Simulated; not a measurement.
# Ni2TiGa, PBEsol with spin-orbit coupling: a self-consistent calculation at fixed positions

Program: an electronic-structure code (development build), plane waves with its own PAW datasets. The cell is strained, with displaced atoms. It was generated, and needn't be a real material.

## Input

Lengths are in Å, energies in eV and positions fractional. Keys for the starting density, mixing and convergence are left out.

```yaml
crystal:
  lattice:
    - [0.059588, 2.935379, 3.023259]
    - [2.941303, 0.051143, 3.031704]
    - [2.94922, 2.95174, 0.043227]
  atoms:
    - { symbol: Ni, position: [0.278644, 0.223399, 0.255715], spin: 2, spin_axis: [0.70677, 0.70737, 0.01036] }
    - { symbol: Ni, position: [0.773781, 0.693983, 0.773381], spin: 2, spin_axis: [0.70677, 0.70737, 0.01036] }
    - { symbol: Ti, position: [0.460511, 0.51415, 0.550298], spin: 1, spin_axis: [0.70677, 0.70737, 0.01036] }
    - { symbol: Ga, position: [0.972484, 0.028261, 0.006587] }
kpoints:
  mp_grid: { grid: [5, 5, 5], shift: [0.0, 0.0, 0.5] }
magnetization:
  noncollinear: true
  spin_orbit: true
scf:
  occupations: { method: fermi_dirac }
hamiltonian:
  pseudopotentials: { kind: paw_fr }
  xc: pbesol
basis:
  ecutwfc: 420
```

## Result

- Free energy: -17829.6664 eV per cell, -4457.4166 eV per atom (its zero depends on the PAW datasets)
- Energy extrapolated to zero smearing: -17829.6133 eV per cell
- Valence electrons: 61
- k-points at the start of the run: 125
- Spin: spinor wavefunctions, with every site's spin moment under 0.01 μB

Electrons near each atom are the smooth valence density's integral over a sphere (radii in Å: Ni 1.38, Ti 1.40, Ga 1.40). The spheres may overlap, only waves up to 11 Å⁻¹ are summed, and the values aren't ionic charges.

| Atom | Electrons |
|---|---|
| Ni 1 | 17.95 |
| Ni 2 | 17.98 |
| Ti 3 | 11.17 |
| Ga 4 | 12.53 |

Long-wave Fourier components of the smooth valence density, as the integral over the cell of the density times exp(-iG·r), in electrons:

| h k l | d, Å | Re | Im |
|---|---|---|---|
| 1 1 1 | 3.461 | 3.31 | 0.83 |
| 0 0 1 | 3.395 | 3.71 | 1.95 |
| 0 1 0 | 3.381 | -0.99 | -1.68 |
| 1 0 0 | 3.368 | 1.39 | -0.23 |
| 1 1 0 | 3.005 | -10.7 | -1.46 |
| 1 0 1 | 2.917 | -10.0 | 7.55 |
| 0 1 1 | 2.915 | -11.2 | -9.32 |
| 1 2 1 | 2.111 | 32.8 | 2.79 |
| 2 1 1 | 2.105 | 33.6 | -2.13 |
| 1 1 2 | 2.086 | 33.1 | -4.80 |
| 0 1 -1 | 2.081 | 32.0 | 7.50 |
| 1 0 -1 | 2.075 | 32.5 | 2.59 |
| 1 -1 0 | 2.039 | 30.4 | -4.70 |
| 2 2 1 | 1.821 | -0.87 | -0.65 |

This state isn't known to be the ground state.
